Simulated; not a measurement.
# Tl2Ga2Se4, PBE: a self-consistent calculation at fixed positions

Program: an electronic-structure code (development build), plane waves with its own PAW datasets. The cell is strained, with displaced atoms. It was generated, and needn't be a real material.

## Input

Lengths are in Å, energies in eV and positions fractional. Keys for the starting density, mixing and convergence are left out.

```yaml
crystal:
  lattice:
    - [-0.073919, -0.050957, 6.499195]
    - [3.99457, -4.05655, 3.235189]
    - [4.139734, 4.127795, -3.327953]
  atoms:
    - { symbol: Tl, position: [0.231465, 0.045527, 0.981756] }
    - { symbol: Tl, position: [0.820116, 0.006374, 0.994502] }
    - { symbol: Ga, position: [0.755953, 0.505822, 0.514128] }
    - { symbol: Ga, position: [0.222806, 0.51524, 0.503479] }
    - { symbol: Se, position: [0.629888, 0.468334, 0.803012] }
    - { symbol: Se, position: [0.161477, 0.169397, 0.505868] }
    - { symbol: Se, position: [0.367587, 0.507141, 0.155708] }
    - { symbol: Se, position: [0.835746, 0.826525, 0.478536] }
kpoints:
  mp_grid: { grid: [4, 3, 3], shift: [0.0, 0.0, 0.0] }
magnetization:
  spin_polarized: false
scf:
  occupations: { method: fermi_dirac }
  lower_state_search: "off"
hamiltonian:
  pseudopotentials: { kind: paw }
  xc: pbe
basis:
  ecutwfc: 420
```

## Result

- Free energy: -52334.1207 eV per cell, -6541.7651 eV per atom (its zero depends on the PAW datasets)
- Energy extrapolated to zero smearing: -52334.1203 eV per cell
- Valence electrons: 116
- k-points at the start of the run: 19
- Spin: not polarised

Electrons near each atom are the smooth valence density's integral over a sphere (radii in Å: Tl 1.40, Ga 1.40, Se 1.40). The spheres may overlap, only waves up to 11 Å⁻¹ are summed, and the values aren't ionic charges.

| Atom | Electrons |
|---|---|
| Tl 1 | 11.19 |
| Tl 2 | 11.22 |
| Ga 3 | 12.02 |
| Ga 4 | 12.17 |
| Se 5 | 15.08 |
| Se 6 | 15.01 |
| Se 7 | 14.92 |
| Se 8 | 15.08 |

Long-wave Fourier components of the smooth valence density, as its integral over the cell times exp(-iG·r), in electrons:

| h k l | d, Å | Re | Im |
|---|---|---|---|
| 0 0 1 | 5.800 | -17.4 | 3.05 |
| 0 1 0 | 5.701 | -16.7 | -3.89 |
| 1 0 -1 | 5.133 | -3.57 | -1.86 |
| 1 1 -1 | 5.115 | 8.39 | -0.83 |
| 1 0 0 | 5.038 | 3.34 | -0.77 |
| 1 1 0 | 5.021 | 8.38 | 0.54 |
| 0 1 1 | 4.066 | 19.8 | -6.32 |
| 0 1 -1 | 4.066 | 9.69 | -3.10 |
| 2 1 -1 | 3.249 | 12.8 | 3.87 |
| 1 0 -2 | 3.228 | 40.5 | -7.75 |
| 1 1 -2 | 3.224 | -29.1 | 3.94 |
| 1 -1 -1 | 3.175 | -25.6 | 3.23 |
| 1 2 -1 | 3.162 | 24.9 | -0.13 |
| 1 0 1 | 3.158 | -29.4 | -3.98 |

This state isn't known to be the ground state.
